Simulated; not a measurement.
# Ba2Ti2O6, r2SCAN: a self-consistent calculation at fixed positions

Program: an electronic-structure code (development build), plane waves with its own PAW datasets. The cell matches entry 1507756 of the Crystallography Open Database, at 1.048 times its volume per atom.

## Input

Lengths are in Å, energies in eV and positions fractional. Keys for the starting density, mixing and convergence are left out.

```yaml
crystal:
  lattice:
    - [8.1264035, 0.0, 0.0]
    - [0.0, 4.06320175, 0.0]
    - [0.0, 0.0, 4.08057237]
  atoms:
    - { symbol: Ba, position: [0.0, 0.0, 0.0] }
    - { symbol: Ba, position: [0.5, 0.0, 0.0] }
    - { symbol: Ti, position: [0.25, 0.5, 0.482] }
    - { symbol: Ti, position: [0.75, 0.5, 0.482] }
    - { symbol: O, position: [0.25, 0.5, 0.016] }
    - { symbol: O, position: [0.75, 0.5, 0.016] }
    - { symbol: O, position: [0.25, 0.0, 0.515] }
    - { symbol: O, position: [0.75, 0.0, 0.515] }
    - { symbol: O, position: [0.0, 0.5, 0.515] }
    - { symbol: O, position: [0.5, 0.5, 0.515] }
kpoints:
  mp_grid: { grid: [3, 5, 5], shift: [0.0, 0.0, 0.5] }
magnetization:
  spin_polarized: false
scf:
  occupations: { method: fermi_dirac, width: 0.0443 }
hamiltonian:
  pseudopotentials: { kind: paw }
  xc: r2scan
basis:
  ecutwfc: 500
```

## Result

- Free energy: -20367.4434 eV per cell, -2036.7443 eV per atom (its zero depends on the PAW datasets)
- Energy extrapolated to zero smearing: -20367.4434 eV per cell
- Valence electrons: 80
- k-points at the start of the run: 18
- Spin: not polarised

Electrons near each atom are the smooth valence density's integral over a sphere (radii in Å: Ba 1.40, Ti 1.40, O 0.95). The spheres may overlap, only waves up to 11 Å⁻¹ are summed, and the values aren't ionic charges.

| Atom | Electrons |
|---|---|
| Ba 1 | 7.40 |
| Ba 2 | 7.40 |
| Ti 3 | 11.45 |
| Ti 4 | 11.45 |
| O 5 | 5.72 |
| O 6 | 5.72 |
| O 7 | 5.71 |
| O 8 | 5.71 |
| O 9 | 5.71 |
| O 10 | 5.71 |

Long-wave Fourier components of the smooth valence density, as its integral over the cell times exp(-iG·r), in electrons:

| h k l | d, Å | Re | Im |
|---|---|---|---|
| 0 0 1 | 4.081 | -16.9 | -1.08 |
| 0 1 0 | 4.063 | -17.0 | 0.00 |
| 2 0 0 | 4.063 | -17.0 | 0.00 |
| 0 1 1 | 2.879 | 11.2 | 2.50 |
| 0 1 -1 | 2.879 | 11.2 | -2.50 |
| 2 0 1 | 2.879 | 11.2 | 2.50 |
| 2 0 -1 | 2.879 | 11.2 | -2.50 |
| 2 1 0 | 2.873 | 11.2 | 0.00 |
| 2 -1 0 | 2.873 | 11.2 | 0.00 |
| 2 1 1 | 2.349 | 14.5 | -3.49 |
| 2 1 -1 | 2.349 | 14.5 | 3.49 |
| 2 -1 1 | 2.349 | 14.5 | -3.49 |
| 2 -1 -1 | 2.349 | 14.5 | 3.49 |
| 0 0 2 | 2.040 | 30.0 | -1.47 |

This state isn't known to be the ground state.
